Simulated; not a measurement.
# F6AsAu, r2SCAN: a self-consistent calculation at fixed positions

Program: an electronic-structure code (development build), plane waves with its own PAW datasets. The cell is a known structure type with other elements put in, then strained and with its atoms displaced. It was generated, and needn't be a real material.

## Input

Lengths are in Å, energies in eV and positions fractional. Keys for the starting density, mixing and convergence are left out.

```yaml
crystal:
  lattice:
    - [5.043251, -0.027974, 0.024388]
    - [-2.545851, 4.368519, -0.061734]
    - [-2.506672, 1.411484, 4.656517]
  atoms:
    - { symbol: F, position: [0.293371, 0.117202, 0.767184] }
    - { symbol: F, position: [0.892856, 0.397608, 0.75427] }
    - { symbol: F, position: [0.596322, 0.762143, 0.729265] }
    - { symbol: F, position: [0.751877, 0.905176, 0.252357] }
    - { symbol: F, position: [0.099619, 0.596704, 0.264837] }
    - { symbol: F, position: [0.3906, 0.271778, 0.228602] }
    - { symbol: As, position: [0.493201, 0.463692, 0.494748] }
    - { symbol: Au, position: [0.994054, 0.987894, 0.010863] }
kpoints:
  mp_grid: { grid: [4, 4, 4], shift: [0.5, 0.5, 0.0] }
magnetization:
  spin_polarized: false
scf:
  occupations: { method: fermi_dirac, width: 0.0755 }
  lower_state_search: "off"
hamiltonian:
  pseudopotentials: { kind: paw }
  xc: r2scan
basis:
  ecutwfc: 500
```

## Result

- Free energy: -22880.1232 eV per cell, -2860.0154 eV per atom (its zero depends on the PAW datasets)
- Energy extrapolated to zero smearing: -22880.0786 eV per cell
- Valence electrons: 76
- k-points at the start of the run: 32
- Spin: not polarised

Electrons near each atom are the smooth valence density's integral over a sphere (radii in Å: F 0.96, As 1.40, Au 1.40). The spheres may overlap, only waves up to 11 Å⁻¹ are summed, and the values aren't ionic charges.

| Atom | Electrons |
|---|---|
| F 1 | 6.74 |
| F 2 | 6.73 |
| F 3 | 6.71 |
| F 4 | 6.74 |
| F 5 | 6.73 |
| F 6 | 6.80 |
| As 7 | 14.40 |
| Au 8 | 18.12 |

Long-wave Fourier components of the smooth valence density, as its integral over the cell times exp(-iG·r), in electrons:

| h k l | d, Å | Re | Im |
|---|---|---|---|
| 0 0 1 | 4.684 | 3.20 | -1.40 |
| 0 1 0 | 4.186 | 2.34 | -2.22 |
| 1 -1 -1 | 4.162 | 2.47 | 3.10 |
| 1 0 0 | 4.146 | 1.22 | 0.16 |
| 1 -1 0 | 3.753 | 25.8 | -1.86 |
| 1 0 -1 | 3.700 | 26.3 | 2.44 |
| 0 1 1 | 3.663 | 26.9 | 1.23 |
| 0 1 -1 | 2.765 | 18.0 | 0.46 |
| 1 0 1 | 2.727 | 17.1 | -2.53 |
| 1 -1 -2 | 2.716 | 17.2 | 0.46 |
| 1 -2 -1 | 2.527 | 2.57 | -5.45 |
| 2 -1 -1 | 2.521 | 5.97 | -0.88 |
| 1 1 0 | 2.504 | 2.87 | 5.13 |
| 1 -1 1 | 2.388 | 2.61 | -2.87 |

This state isn't known to be the ground state.
